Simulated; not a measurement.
# NaCd4As3, PBE: a self-consistent calculation at fixed positions

Program: an electronic-structure code (development build), plane waves with its own PAW datasets. The cell is strained, with displaced atoms. It was generated, and needn't be a real material.

## Input

Lengths are in Å, energies in eV and positions fractional. Keys for the starting density, mixing and convergence are left out.

```yaml
crystal:
  lattice:
    - [2.239577, 3.852485, 0.016017]
    - [-2.254163, 3.860906, 0.010391]
    - [0.019041, -2.532704, 11.185939]
  atoms:
    - { symbol: Na, position: [0.483947, 0.474167, 0.483569] }
    - { symbol: Cd, position: [0.120465, 0.083582, 0.310979] }
    - { symbol: Cd, position: [0.864907, 0.947254, 0.714794] }
    - { symbol: Cd, position: [0.269285, 0.320874, 0.892536] }
    - { symbol: Cd, position: [0.723375, 0.667944, 0.086428] }
    - { symbol: As, position: [0.221365, 0.194429, 0.646902] }
    - { symbol: As, position: [0.759964, 0.829895, 0.350129] }
    - { symbol: As, position: [0.023828, 0.960032, 0.988708] }
kpoints:
  mp_grid: { grid: [5, 5, 2], shift: [0.5, 0.0, 0.0] }
magnetization:
  spin_polarized: false
scf:
  occupations: { method: fermi_dirac }
  lower_state_search: "off"
hamiltonian:
  pseudopotentials: { kind: paw }
  xc: pbe
basis:
  ecutwfc: 420
```

## Result

- Free energy: -49073.6764 eV per cell, -6134.2096 eV per atom (its zero depends on the PAW datasets)
- Energy extrapolated to zero smearing: -49073.6633 eV per cell
- Valence electrons: 134
- k-points at the start of the run: 26
- Spin: not polarised

Electrons near each atom are the smooth valence density's integral over a sphere (radii in Å: Na 1.40, Cd 1.40, As 1.40). The spheres may overlap, only waves up to 11 Å⁻¹ are summed, and the values aren't ionic charges.

| Atom | Electrons |
|---|---|
| Na 1 | 8.31 |
| Cd 2 | 18.81 |
| Cd 3 | 18.77 |
| Cd 4 | 18.73 |
| Cd 5 | 18.64 |
| As 6 | 14.06 |
| As 7 | 14.14 |
| As 8 | 14.06 |

Long-wave Fourier components of the smooth valence density, as its integral over the cell times exp(-iG·r), in electrons:

| h k l | d, Å | Re | Im |
|---|---|---|---|
| 0 0 1 | 11.194 | 8.64 | 3.01 |
| 0 0 2 | 5.597 | -3.33 | 9.57 |
| 0 1 0 | 3.864 | 27.4 | -2.20 |
| 1 0 0 | 3.853 | 24.1 | -1.40 |
| 1 1 -1 | 3.828 | 21.0 | -0.07 |
| 0 1 -1 | 3.788 | -27.2 | 5.21 |
| 1 0 -1 | 3.772 | -7.94 | -0.79 |
| 1 1 0 | 3.764 | -15.9 | 1.47 |
| 0 0 3 | 3.732 | 41.6 | -6.49 |
| 0 1 1 | 3.531 | 12.5 | 8.53 |
| 1 0 1 | 3.527 | 20.9 | 3.76 |
| 1 1 -2 | 3.495 | 18.7 | -3.87 |
| 0 1 -2 | 3.364 | -36.8 | 0.88 |
| 1 1 1 | 3.354 | -32.8 | -0.58 |

This state isn't known to be the ground state.
